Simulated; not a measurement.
# Cu2TmGe2, r2SCAN +U: a self-consistent calculation at fixed positions

Program: an electronic-structure code (development build), plane waves with its own PAW datasets. The cell is strained, with displaced atoms. It was generated, and needn't be a real material.

## Input

Lengths are in Å, energies in eV and positions fractional. Keys for the starting density, mixing and convergence are left out.

```yaml
crystal:
  lattice:
    - [0.060291, 4.082977, -0.029435]
    - [3.98485, 0.060291, 0.024353]
    - [1.991063, 2.109717, -5.27966]
  atoms:
    - { symbol: Cu, position: [0.408622, 0.361468, 0.229189] }
    - { symbol: Cu, position: [0.592076, 0.5852, 0.77748] }
    - { symbol: Tm, position: [0.963022, 0.990104, 0.031386] }
    - { symbol: Ge, position: [0.769199, 0.258158, 0.498809] }
    - { symbol: Ge, position: [0.269042, 0.780583, 0.496755] }
kpoints:
  mp_grid: { grid: [5, 5, 4], shift: [0.0, 0.0, 0.5] }
magnetization:
  spin_polarized: true
scf:
  occupations: { method: fermi_dirac }
hamiltonian:
  pseudopotentials: { kind: paw }
  xc: r2scan
  hubbard:
    projectors: all-electron-ortho-atomic
    sites:
      - { species: Cu, l: d, u_eff: 1.68 }
      - { species: Tm, l: f, u_eff: 6.11 }
basis:
  ecutwfc: 500
```

## Result

- Free energy: -34791.4050 eV per cell, -6958.2810 eV per atom (its zero depends on the PAW datasets)
- Energy extrapolated to zero smearing: -34791.3779 eV per cell
- Valence electrons: 89
- k-points at the start of the run: 50
- Spin: collinear
- Total spin moment of the cell: about 2.0 μB

Electrons near each atom are the smooth valence density's integral over a sphere (radii in Å: Cu 1.40, Tm 1.40, Ge 1.40). The spheres may overlap, only waves up to 11 Å⁻¹ are summed, and the values aren't ionic charges. The spin moments are the program's own, from other spheres that don't overlap.

| Atom | Electrons | Spin moment, μB |
|---|---|---|
| Cu 1 | 18.98 | 0.00 |
| Cu 2 | 18.85 | 0.00 |
| Tm 3 | 20.61 | 2.01 |
| Ge 4 | 13.10 | 0.00 |
| Ge 5 | 13.12 | 0.00 |

Long-wave Fourier components of the smooth valence density, as the integral over the cell of the density times exp(-iG·r), in electrons:

| h k l | d, Å | Re | Im |
|---|---|---|---|
| 0 0 1 | 5.276 | 0.28 | -4.32 |
| 1 0 1 | 3.825 | -3.97 | 1.14 |
| 1 0 0 | 3.788 | -9.85 | 4.11 |
| 0 1 0 | 3.742 | -5.15 | -3.17 |
| 0 1 1 | 3.712 | -7.97 | -5.71 |
| 1 1 1 | 2.894 | 24.7 | 9.89 |
| 1 -1 0 | 2.809 | 23.7 | -2.27 |
| 1 0 2 | 2.684 | 32.1 | -3.15 |
| 0 1 -1 | 2.653 | 26.6 | 6.60 |
| 1 0 -1 | 2.645 | 24.4 | 6.18 |
| 0 0 2 | 2.638 | 4.91 | -3.94 |
| 0 1 2 | 2.621 | 28.9 | -2.91 |
| 1 1 2 | 2.539 | 31.2 | -5.07 |
| 1 1 0 | 2.536 | 37.8 | 1.15 |

This state isn't known to be the ground state. An open f shell has many self-consistent states, and a run often ends in a higher one.
